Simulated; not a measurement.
# F11Br2Au2, PBE: a self-consistent calculation at fixed positions

Program: an electronic-structure code (development build), plane waves with its own PAW datasets. The cell is a crystal's, with a point defect. It was generated, and needn't be a real material.

## Input

Lengths are in Å, energies in eV and positions fractional. Keys for the starting density, mixing and convergence are left out.

```yaml
crystal:
  lattice:
    - [5.351435, 0.005186, -0.100587]
    - [0.005583, 5.891186, -0.05236]
    - [-1.865835, -0.078647, 8.526784]
  atoms:
    - { symbol: F, position: [0.359842, 0.050869, 0.294215] }
    - { symbol: F, position: [0.805555, 0.899558, 0.418648] }
    - { symbol: F, position: [0.200669, 0.406267, 0.568079] }
    - { symbol: F, position: [0.73767, 0.459691, 0.384463] }
    - { symbol: F, position: [0.26914, 0.969088, 0.629407] }
    - { symbol: F, position: [0.295458, 0.015807, 0.960635] }
    - { symbol: F, position: [0.70842, 0.497685, 0.052046] }
    - { symbol: F, position: [0.201915, 0.425612, 0.920452] }
    - { symbol: F, position: [0.812457, 0.92281, 0.074095] }
    - { symbol: Br, position: [0.451274, 0.263721, 0.674821] }
    - { symbol: Br, position: [0.536211, 0.748968, 0.311077] }
    - { symbol: Au, position: [0.258156, 0.248947, 0.092747] }
    - { symbol: Au, position: [0.736634, 0.755269, 0.907496] }
    - { symbol: F, position: [0.25749, 0.543362, 0.222711] }
    - { symbol: F, position: [0.777878, 0.045051, 0.772122] }
kpoints:
  mp_grid: { grid: [4, 3, 2], shift: [0.0, 0.0, 0.0] }
magnetization:
  spin_polarized: false
scf:
  occupations: { method: fermi_dirac }
  lower_state_search: "off"
hamiltonian:
  pseudopotentials: { kind: paw }
  xc: pbe
basis:
  ecutwfc: 420
```

## Result

- Free energy: -40736.1235 eV per cell, -2715.7416 eV per atom (its zero depends on the PAW datasets)
- Energy extrapolated to zero smearing: -40736.0532 eV per cell
- Valence electrons: 129
- k-points at the start of the run: 14
- Spin: not polarised

Electrons near each atom are the smooth valence density's integral over a sphere (radii in Å: F 0.96, Br 1.40, Au 1.40). The spheres may overlap, only waves up to 11 Å⁻¹ are summed, and the values aren't ionic charges.

| Atom | Electrons |
|---|---|
| F 1 | 6.65 |
| F 2 | 6.68 |
| F 3 | 6.72 |
| F 4 | 6.55 |
| F 5 | 6.55 |
| F 6 | 6.73 |
| F 7 | 6.62 |
| F 8 | 6.73 |
| F 9 | 6.84 |
| Br 10 | 6.61 |
| Br 11 | 6.58 |
| Au 12 | 18.36 |
| Au 13 | 18.23 |
| F 14 | 6.70 |
| F 15 | 6.61 |

Long-wave Fourier components of the smooth valence density, as its integral over the cell times exp(-iG·r), in electrons:

| h k l | d, Å | Re | Im |
|---|---|---|---|
| 0 0 1 | 8.489 | 27.8 | -7.12 |
| 0 1 0 | 5.891 | 6.24 | -2.96 |
| 1 0 0 | 5.206 | -10.8 | -5.49 |
| 1 0 -1 | 4.983 | 9.36 | -3.58 |
| 0 1 -1 | 4.881 | 2.30 | -7.92 |
| 0 1 1 | 4.800 | -3.17 | 9.30 |
| 0 0 2 | 4.245 | 14.3 | 2.49 |
| 1 0 1 | 4.040 | -7.04 | 5.40 |
| 1 -1 0 | 3.905 | 35.2 | 2.55 |
| 1 1 0 | 3.897 | -38.8 | 4.56 |
| 1 1 -1 | 3.821 | -14.3 | -0.36 |
| 1 -1 -1 | 3.789 | 26.2 | 3.42 |
| 1 0 -2 | 3.743 | 40.4 | 5.19 |
| 0 1 -2 | 3.473 | 19.3 | -0.50 |

This state isn't known to be the ground state.
